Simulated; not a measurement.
# K4Cu4O3, a composed functional: a self-consistent calculation at fixed positions

Program: an electronic-structure code (development build), plane waves with its own PAW datasets. The cell is a crystal's, with a point defect. It was generated, and needn't be a real material.

## Input

Lengths are in Å, energies in eV and positions fractional. Keys for the starting density, mixing and convergence are left out.

```yaml
crystal:
  lattice:
    - [0.050281, -0.028936, 5.399988]
    - [4.636542, -4.61203, 2.768071]
    - [4.662875, 4.688644, -2.681651]
  atoms:
    - { symbol: K, position: [0.75395, 0.187983, 0.186475] }
    - { symbol: K, position: [0.061393, 0.183807, 0.815751] }
    - { symbol: K, position: [0.736059, 0.815764, 0.816742] }
    - { symbol: K, position: [0.438615, 0.810694, 0.189489] }
    - { symbol: Cu, position: [0.114653, 0.498848, 0.220523] }
    - { symbol: Cu, position: [0.384635, 0.221765, 0.489038] }
    - { symbol: Cu, position: [0.392989, 0.48807, 0.780626] }
    - { symbol: Cu, position: [0.102376, 0.774977, 0.50028] }
    - { symbol: O, position: [0.219559, 0.787461, 0.777136] }
    - { symbol: O, position: [0.984367, 0.783461, 0.214033] }
    - { symbol: O, position: [0.551341, 0.223712, 0.778088] }
kpoints:
  mp_grid: { grid: [4, 3, 3], shift: [0.0, 0.0, 0.5] }
magnetization:
  spin_polarized: false
scf:
  occupations: { method: fermi_dirac }
  lower_state_search: "off"
hamiltonian:
  pseudopotentials: { kind: paw }
  xc: { exchange: { pbe: 0.12, rpw86: 0.88 }, correlation: pbe }
basis:
  ecutwfc: 420
```

## Result

- Free energy: -34532.7637 eV per cell, -3139.3422 eV per atom (its zero depends on the PAW datasets)
- Energy extrapolated to zero smearing: -34532.7634 eV per cell
- Valence electrons: 130
- k-points at the start of the run: 19
- Spin: not polarised

Electrons near each atom are the smooth valence density's integral over a sphere (radii in Å: K 1.40, Cu 1.40, O 0.95). The spheres may overlap, only waves up to 11 Å⁻¹ are summed, and the values aren't ionic charges.

| Atom | Electrons |
|---|---|
| K 1 | 7.85 |
| K 2 | 7.86 |
| K 3 | 7.86 |
| K 4 | 7.85 |
| Cu 5 | 18.65 |
| Cu 6 | 18.53 |
| Cu 7 | 19.20 |
| Cu 8 | 18.97 |
| O 9 | 5.63 |
| O 10 | 5.64 |
| O 11 | 5.71 |

Long-wave Fourier components of the smooth valence density, as its integral over the cell times exp(-iG·r), in electrons:

| h k l | d, Å | Re | Im |
|---|---|---|---|
| 0 0 1 | 6.620 | -13.5 | 4.25 |
| 0 1 0 | 6.511 | -14.1 | 4.08 |
| 1 1 0 | 4.707 | 5.38 | 46.4 |
| 1 1 -1 | 4.688 | 1.61 | -39.0 |
| 0 1 1 | 4.649 | -2.10 | 2.08 |
| 1 0 0 | 4.643 | 1.25 | -37.6 |
| 0 1 -1 | 4.635 | -12.3 | -0.44 |
| 1 0 -1 | 4.631 | -3.15 | 43.1 |
| 1 1 1 | 3.326 | 2.73 | 1.71 |
| 1 2 0 | 3.314 | 1.53 | -1.31 |
| 0 0 2 | 3.310 | -26.7 | 4.00 |
| 1 1 -2 | 3.306 | -5.65 | -3.01 |
| 1 2 -1 | 3.305 | 2.18 | -5.71 |
| 1 0 1 | 3.301 | 1.73 | -3.52 |

This state isn't known to be the ground state.
